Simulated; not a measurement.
# Sn2As2Na2, a composed functional: a self-consistent calculation at fixed positions

Program: an electronic-structure code (development build), plane waves with its own PAW datasets. The cell is strained, with displaced atoms. It was generated, and needn't be a real material.

## Input

Lengths are in Å, energies in eV and positions fractional. Keys for the starting density, mixing and convergence are left out.

```yaml
crystal:
  lattice:
    - [2.032968, 3.366896, 0.106727]
    - [-1.970776, 3.330989, -0.001394]
    - [0.316849, 0.178217, 11.462013]
  atoms:
    - { symbol: Sn, position: [0.959363, 0.006978, 0.372441] }
    - { symbol: Sn, position: [0.031141, 0.043832, 0.854952] }
    - { symbol: As, position: [0.339233, 0.321983, 0.470572] }
    - { symbol: As, position: [0.648206, 0.752912, 0.970185] }
    - { symbol: Na, position: [0.679653, 0.675533, 0.632697] }
    - { symbol: Na, position: [0.362519, 0.358444, 0.146414] }
kpoints:
  mp_grid: { grid: [5, 5, 2], shift: [0.0, 0.5, 0.0] }
magnetization:
  spin_polarized: false
scf:
  occupations: { method: fermi_dirac, width: 0.0214 }
  lower_state_search: "off"
hamiltonian:
  pseudopotentials: { kind: paw }
  xc: { exchange: r2scan, correlation: pbe }
basis:
  ecutwfc: 500
```

## Result

- Free energy: -24783.7869 eV per cell, -4130.6312 eV per atom (its zero depends on the PAW datasets)
- Energy extrapolated to zero smearing: -24783.7869 eV per cell
- Valence electrons: 76
- k-points at the start of the run: 26
- Spin: not polarised

Electrons near each atom are the smooth valence density's integral over a sphere (radii in Å: Sn 1.40, As 1.40, Na 1.40). The spheres may overlap, only waves up to 11 Å⁻¹ are summed, and the values aren't ionic charges.

| Atom | Electrons |
|---|---|
| Sn 1 | 12.40 |
| Sn 2 | 12.28 |
| As 3 | 14.41 |
| As 4 | 14.23 |
| Na 5 | 8.25 |
| Na 6 | 8.22 |

Long-wave Fourier components of the smooth valence density, as the integral over the cell of the density times exp(-iG·r), in electrons:

| h k l | d, Å | Re | Im |
|---|---|---|---|
| 0 0 1 | 11.445 | -1.66 | 0.53 |
| 0 0 2 | 5.723 | 18.5 | 17.0 |
| 0 0 3 | 3.815 | -2.61 | -0.92 |
| 1 0 0 | 3.459 | -2.15 | 0.94 |
| 0 1 0 | 3.408 | 5.72 | -0.97 |
| 1 0 1 | 3.370 | -11.3 | 9.69 |
| 1 1 0 | 3.347 | -3.34 | 2.03 |
| 0 1 -1 | 3.294 | 14.3 | 9.15 |
| 1 0 -1 | 3.255 | 7.00 | 5.61 |
| 1 1 1 | 3.240 | 14.6 | -13.7 |
| 0 1 1 | 3.239 | -7.50 | 13.8 |
| 1 1 -1 | 3.187 | -18.5 | -8.11 |
| 1 0 2 | 3.046 | -11.1 | 19.3 |
| 0 1 -2 | 2.968 | -7.92 | -18.8 |

This state isn't known to be the ground state.
